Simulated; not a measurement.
# Cr2SO2, r2SCAN +U: a self-consistent calculation at fixed positions

Program: an electronic-structure code (development build), plane waves with its own PAW datasets. The cell is a known structure type with other elements put in, then strained and with its atoms displaced. It was generated, and needn't be a real material.

## Input

Lengths are in Å, energies in eV and positions fractional. Keys for the starting density, mixing and convergence are left out.

```yaml
crystal:
  lattice:
    - [1.74198, 3.063212, -0.032853]
    - [-1.735619, 3.059539, -0.019803]
    - [-0.02256, -0.052557, 6.009416]
  atoms:
    - { symbol: Cr, position: [0.321513, 0.345109, 0.303453], spin: 3.0 }
    - { symbol: Cr, position: [0.668183, 0.672108, 0.711044], spin: -3.0 }
    - { symbol: S, position: [0.007792, 0.996539, 0.001332] }
    - { symbol: O, position: [0.345991, 0.334486, 0.658577] }
    - { symbol: O, position: [0.660021, 0.669934, 0.374342] }
kpoints:
  mp_grid: { grid: [6, 6, 3], shift: [0.5, 0.0, 0.5] }
magnetization:
  spin_polarized: true
scf:
  occupations: { method: fermi_dirac, width: 0.0347 }
hamiltonian:
  pseudopotentials: { kind: paw }
  xc: r2scan
  hubbard:
    projectors: all-electron-ortho-atomic
    sites: [{ species: Cr, l: d, u_eff: 6.34 }]
basis:
  ecutwfc: 500
```

## Result

- Free energy: -8803.8597 eV per cell, -1760.7719 eV per atom (its zero depends on the PAW datasets)
- Energy extrapolated to zero smearing: -8803.8574 eV per cell
- Valence electrons: 46
- k-points at the start of the run: 54
- Spin: collinear
- Total spin moment of the cell: about -6.0 μB

Electrons near each atom are the smooth valence density's integral over a sphere (radii in Å: Cr 1.40, S 1.32, O 0.95). The spheres may overlap, only waves up to 11 Å⁻¹ are summed, and the values aren't ionic charges. The spin moments are the program's own, from other spheres that don't overlap.

| Atom | Electrons | Spin moment, μB |
|---|---|---|
| Cr 1 | 13.20 | -3.02 |
| Cr 2 | 13.38 | -2.94 |
| S 3 | 5.30 | 0.60 |
| O 4 | 5.74 | 0.33 |
| O 5 | 5.75 | 0.28 |

Long-wave Fourier components of the smooth valence density, as its integral over the cell times exp(-iG·r), in electrons:

| h k l | d, Å | Re | Im |
|---|---|---|---|
| 0 0 1 | 6.009 | -9.15 | 1.01 |
| 1 1 0 | 3.061 | -11.2 | 0.26 |
| 1 0 0 | 3.026 | -11.0 | -0.31 |
| 0 1 0 | 3.021 | -11.5 | 0.66 |
| 0 0 2 | 3.004 | -14.8 | 1.78 |
| 1 1 -1 | 2.747 | -1.15 | 0.27 |
| 1 0 -1 | 2.719 | 16.6 | 1.02 |
| 1 1 1 | 2.709 | 15.5 | -0.74 |
| 0 1 -1 | 2.701 | 15.8 | -0.36 |
| 0 1 1 | 2.697 | -1.13 | 0.21 |
| 1 0 1 | 2.687 | -1.91 | -0.98 |
| 1 1 -2 | 2.163 | 9.08 | -0.01 |
| 1 0 -2 | 2.148 | 5.73 | 0.97 |
| 0 1 -2 | 2.132 | 6.66 | 1.23 |

This state isn't known to be the ground state.
